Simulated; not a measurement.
# F6In2, r2SCAN: a self-consistent calculation at fixed positions

Program: an electronic-structure code (development build), plane waves with its own PAW datasets. The cell is strained, with displaced atoms. It was generated, and needn't be a real material.

## Input

Lengths are in Å, energies in eV and positions fractional. Keys for the starting density, mixing and convergence are left out.

```yaml
crystal:
  lattice:
    - [1.376805, -4.36086, 0.01119]
    - [0.00935, 2.416163, -3.780136]
    - [6.283758, 4.435508, 0.016805]
  atoms:
    - { symbol: F, position: [0.813771, 0.749367, 0.747241] }
    - { symbol: F, position: [0.236438, 0.301383, 0.746949] }
    - { symbol: F, position: [0.662847, 0.159949, 0.768368] }
    - { symbol: F, position: [0.179095, 0.220526, 0.248922] }
    - { symbol: F, position: [0.763526, 0.678846, 0.244932] }
    - { symbol: F, position: [0.352177, 0.862341, 0.253467] }
    - { symbol: In, position: [0.001095, 0.01497, 0.992779] }
    - { symbol: In, position: [0.494457, 0.479497, 0.511796] }
kpoints:
  mp_grid: { grid: [5, 5, 3], shift: [0.5, 0.0, 0.5] }
magnetization:
  spin_polarized: false
scf:
  occupations: { method: fermi_dirac, width: 0.1009 }
  lower_state_search: "off"
hamiltonian:
  pseudopotentials: { kind: paw }
  xc: r2scan
basis:
  ecutwfc: 500
```

## Result

- Free energy: -16079.4130 eV per cell, -2009.9266 eV per atom (its zero depends on the PAW datasets)
- Energy extrapolated to zero smearing: -16079.3917 eV per cell
- Valence electrons: 68
- k-points at the start of the run: 38
- Spin: not polarised

Electrons near each atom are the smooth valence density's integral over a sphere (radii in Å: F 0.96, In 1.40). The spheres may overlap, only waves up to 11 Å⁻¹ are summed, and the values aren't ionic charges.

| Atom | Electrons |
|---|---|
| F 1 | 6.72 |
| F 2 | 6.73 |
| F 3 | 6.73 |
| F 4 | 6.68 |
| F 5 | 6.67 |
| F 6 | 6.66 |
| In 7 | 11.11 |
| In 8 | 10.98 |

Long-wave Fourier components of the smooth valence density, as its integral over the cell times exp(-iG·r), in electrons:

| h k l | d, Å | Re | Im |
|---|---|---|---|
| 0 0 1 | 7.196 | 0.69 | 1.25 |
| 1 -1 -1 | 3.885 | 1.46 | 0.34 |
| 1 0 0 | 3.858 | -0.80 | 0.13 |
| 0 1 0 | 3.777 | 3.75 | -2.59 |
| 1 -1 0 | 3.688 | 27.1 | -1.76 |
| 1 0 -1 | 3.682 | 25.6 | 1.10 |
| 0 1 1 | 3.638 | 26.0 | -1.62 |
| 0 0 2 | 3.598 | -19.5 | 0.25 |
| 1 -1 -2 | 3.201 | 6.14 | 4.38 |
| 1 0 1 | 3.175 | 6.83 | 1.07 |
| 0 1 -1 | 3.112 | 7.08 | 0.98 |
| 1 0 -2 | 2.900 | 1.32 | -1.36 |
| 1 -1 1 | 2.893 | -2.26 | 2.20 |
| 0 1 2 | 2.891 | -2.08 | 1.65 |

This state isn't known to be the ground state.
